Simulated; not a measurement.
# BaZrFe4O8, a composed functional: a self-consistent calculation at fixed positions

Program: an electronic-structure code (development build), plane waves with its own PAW datasets. The cell is a known structure type with other elements put in, then strained and with its atoms displaced. It was generated, and needn't be a real material.

## Input

Lengths are in Å, energies in eV and positions fractional. Keys for the starting density, mixing and convergence are left out.

```yaml
crystal:
  lattice:
    - [5.34074, -0.014792, -0.04318]
    - [-2.683181, 4.581019, 0.080145]
    - [-0.061516, 0.096324, 7.543207]
  atoms:
    - { symbol: Ba, position: [0.984118, 0.005443, 0.014117] }
    - { symbol: Zr, position: [0.022853, 0.045508, 0.490167] }
    - { symbol: Fe, position: [0.308879, 0.631527, 0.211915] }
    - { symbol: Fe, position: [0.304648, 0.668848, 0.753169] }
    - { symbol: Fe, position: [0.670332, 0.292893, 0.757733] }
    - { symbol: Fe, position: [0.609334, 0.275139, 0.264795] }
    - { symbol: O, position: [0.323756, 0.662457, 0.002901] }
    - { symbol: O, position: [0.706992, 0.373145, 0.009246] }
    - { symbol: O, position: [0.318397, 0.982183, 0.313219] }
    - { symbol: O, position: [0.98931, 0.359475, 0.322241] }
    - { symbol: O, position: [0.687864, 0.696717, 0.318415] }
    - { symbol: O, position: [0.042395, 0.720589, 0.686282] }
    - { symbol: O, position: [0.675329, 0.017353, 0.701999] }
    - { symbol: O, position: [0.343702, 0.329804, 0.687689] }
kpoints:
  mp_grid: { grid: [4, 4, 3], shift: [0.0, 0.5, 0.5] }
magnetization:
  spin_polarized: false
scf:
  occupations: { method: fermi_dirac, width: 0.1079 }
  lower_state_search: "off"
hamiltonian:
  pseudopotentials: { kind: paw }
  xc: { exchange: slater, correlation: lda }
basis:
  ecutwfc: 420
```

## Result

- Free energy: -31977.9707 eV per cell, -2284.1408 eV per atom (its zero depends on the PAW datasets)
- Energy extrapolated to zero smearing: -31977.6566 eV per cell
- Valence electrons: 134
- k-points at the start of the run: 24
- Spin: not polarised

Electrons near each atom are the smooth valence density's integral over a sphere (radii in Å: Ba 1.40, Zr 1.40, Fe 1.40, O 0.95). The spheres may overlap, only waves up to 11 Å⁻¹ are summed, and the values aren't ionic charges.

| Atom | Electrons |
|---|---|
| Ba 1 | 7.35 |
| Zr 2 | 9.95 |
| Fe 3 | 17.35 |
| Fe 4 | 17.00 |
| Fe 5 | 17.16 |
| Fe 6 | 17.06 |
| O 7 | 5.78 |
| O 8 | 5.52 |
| O 9 | 5.83 |
| O 10 | 5.72 |
| O 11 | 5.56 |
| O 12 | 5.73 |
| O 13 | 5.87 |
| O 14 | 5.62 |

Long-wave Fourier components of the smooth valence density, as its integral over the cell times exp(-iG·r), in electrons:

| h k l | d, Å | Re | Im |
|---|---|---|---|
| 0 0 1 | 7.541 | -0.81 | -0.95 |
| 1 -1 0 | 4.622 | -23.6 | 1.87 |
| 1 0 0 | 4.601 | -15.1 | -5.73 |
| 0 1 0 | 4.572 | -12.2 | -5.04 |
| 1 -1 -1 | 3.989 | -8.43 | 9.28 |
| 0 1 1 | 3.955 | -11.6 | 6.62 |
| 1 0 -1 | 3.929 | -6.03 | -2.90 |
| 1 0 1 | 3.926 | -8.50 | 1.18 |
| 1 -1 1 | 3.894 | -9.27 | -1.88 |
| 0 1 -1 | 3.866 | -9.29 | 3.35 |
| 0 0 2 | 3.770 | -47.8 | -1.12 |
| 1 -1 -2 | 2.961 | 25.1 | 1.97 |
| 0 1 2 | 2.946 | 24.0 | 5.30 |
| 1 0 -2 | 2.918 | 34.7 | 2.41 |

This state isn't known to be the ground state.
